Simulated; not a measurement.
# Y2Ga2Al2, r2SCAN: a self-consistent calculation at fixed positions

Program: an electronic-structure code (development build), plane waves with its own PAW datasets. The cell is a known structure type with other elements put in, at an estimated volume. It was generated, and needn't be a real material.

## Input

Lengths are in Å, energies in eV and positions fractional. Keys for the starting density, mixing and convergence are left out.

```yaml
crystal:
  lattice:
    - [4.084066, 0.0, 0.0]
    - [2.042033, -5.264263, 0.0]
    - [0.0, 0.0, -5.836118]
  atoms:
    - { symbol: "Y", position: [0.3058, 0.3884, 0.75] }
    - { symbol: "Y", position: [0.6942, 0.6116, 0.25] }
    - { symbol: Ga, position: [0.5992, 0.8016, 0.75] }
    - { symbol: Ga, position: [0.4008, 0.1984, 0.25] }
    - { symbol: Al, position: [0.0, 0.0, 0.0] }
    - { symbol: Al, position: [0.0, 0.0, 0.5] }
kpoints:
  mp_grid: { grid: [5, 4, 3], shift: [0.5, 0.5, 0.0] }
magnetization:
  spin_polarized: false
scf:
  occupations: { method: fermi_dirac }
  lower_state_search: "off"
hamiltonian:
  pseudopotentials: { kind: paw }
  xc: r2scan
basis:
  ecutwfc: 500
```

## Result

- Free energy: -16384.6896 eV per cell, -2730.7816 eV per atom (its zero depends on the PAW datasets)
- Energy extrapolated to zero smearing: -16384.6511 eV per cell
- Valence electrons: 54
- k-points at the start of the run: 20
- Spin: not polarised

Electrons near each atom are the smooth valence density's integral over a sphere (radii in Å: Y 1.40, Ga 1.40, Al 1.40). The spheres may overlap, only waves up to 11 Å⁻¹ are summed, and the values aren't ionic charges.

| Atom | Electrons |
|---|---|
| Y 1 | 8.86 |
| Y 2 | 8.86 |
| Ga 3 | 12.25 |
| Ga 4 | 12.25 |
| Al 5 | 2.08 |
| Al 6 | 2.08 |

Long-wave Fourier components of the smooth valence density, as its integral over the cell times exp(-iG·r), in electrons:

| h k l | d, Å | Re | Im |
|---|---|---|---|
| 0 1 0 | 5.264 | -1.87 | 0.00 |
| 0 1 1 | 3.909 | -10.9 | 0.00 |
| 0 1 -1 | 3.909 | 10.9 | 0.00 |
| 1 0 0 | 3.808 | -19.0 | 0.00 |
| 1 1 0 | 3.808 | -19.0 | 0.00 |
| 1 0 1 | 3.189 | -0.60 | 0.00 |
| 1 0 -1 | 3.189 | 0.60 | 0.00 |
| 1 1 1 | 3.189 | 0.60 | 0.00 |
| 1 1 -1 | 3.189 | -0.60 | 0.00 |
| 0 0 2 | 2.918 | -27.1 | 0.00 |
| 1 2 0 | 2.662 | 13.2 | 0.00 |
| 1 -1 0 | 2.662 | 13.2 | 0.00 |
| 0 2 0 | 2.632 | -11.6 | 0.00 |
| 0 1 2 | 2.552 | 1.50 | 0.00 |

This state isn't known to be the ground state.
